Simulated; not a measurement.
# Fe2Si2O6, r2SCAN: a self-consistent calculation at fixed positions

Program: an electronic-structure code (development build), plane waves with its own PAW datasets. The cell matches entry 1550517 of the Crystallography Open Database, at 1.021 times its volume per atom.

## Input

Lengths are in Å, energies in eV and positions fractional. Keys for the starting density, mixing and convergence are left out.

```yaml
crystal:
  lattice:
    - [0.0, 5.516319, 0.0]
    - [5.076262, -2.75816, 0.0]
    - [0.0, 0.0, -2.512453]
  atoms:
    - { symbol: Fe, position: [0.5, 0.5, 0.0] }
    - { symbol: Fe, position: [0.0, 0.5, 0.0] }
    - { symbol: Si, position: [0.0, 0.0, 0.0] }
    - { symbol: Si, position: [0.5, 0.0, 0.5] }
    - { symbol: O, position: [0.702, 0.0, 0.0] }
    - { symbol: O, position: [0.298, 0.0, 0.0] }
    - { symbol: O, position: [0.336, 0.672, 0.5] }
    - { symbol: O, position: [0.664, 0.328, 0.5] }
    - { symbol: O, position: [0.115, 0.23, 0.5] }
    - { symbol: O, position: [0.885, 0.77, 0.5] }
kpoints:
  mp_grid: { grid: [4, 4, 7], shift: [0.0, 0.0, 0.0] }
magnetization:
  spin_polarized: false
scf:
  occupations: { method: gaussian, width: 0.2792 }
  lower_state_search: "off"
hamiltonian:
  pseudopotentials: { kind: paw }
  xc: r2scan
basis:
  ecutwfc: 500
```

## Result

- Free energy: -13659.2233 eV per cell, -1365.9223 eV per atom (its zero depends on the PAW datasets)
- Energy extrapolated to zero smearing: -13659.1557 eV per cell
- Valence electrons: 76
- k-points at the start of the run: 28
- Spin: not polarised

Electrons near each atom are the smooth valence density's integral over a sphere (radii in Å: Fe 1.40, Si 1.40, O 0.95). The spheres may overlap, only waves up to 11 Å⁻¹ are summed, and the values aren't ionic charges.

| Atom | Electrons |
|---|---|
| Fe 1 | 15.95 |
| Fe 2 | 15.95 |
| Si 3 | 8.48 |
| Si 4 | 8.77 |
| O 5 | 6.26 |
| O 6 | 6.26 |
| O 7 | 5.96 |
| O 8 | 5.96 |
| O 9 | 6.06 |
| O 10 | 6.06 |

Long-wave Fourier components of the smooth valence density, as the integral over the cell of the density times exp(-iG·r), in electrons:

| h k l | d, Å | Re | Im |
|---|---|---|---|
| 0 1 0 | 5.076 | -16.0 | 0.00 |
| 1 0 0 | 4.847 | -0.63 | 0.00 |
| 1 -1 0 | 4.847 | -0.63 | 0.00 |
| 1 1 0 | 2.885 | 1.20 | 0.00 |
| 1 -2 0 | 2.885 | 1.20 | 0.00 |
| 2 -1 0 | 2.758 | -10.3 | 0.00 |
| 0 2 0 | 2.538 | 17.5 | 0.00 |
| 0 0 1 | 2.513 | 12.5 | 0.00 |
| 2 0 0 | 2.424 | 12.0 | 0.00 |
| 2 -2 0 | 2.424 | 12.0 | 0.00 |
| 0 1 1 | 2.252 | -9.12 | 0.00 |
| 0 1 -1 | 2.252 | -9.12 | 0.00 |
| 1 0 1 | 2.231 | -3.38 | 0.00 |
| 1 0 -1 | 2.231 | -3.38 | 0.00 |

This state isn't known to be the ground state. Spin polarisation was switched off, and a magnetic state may lie much lower.
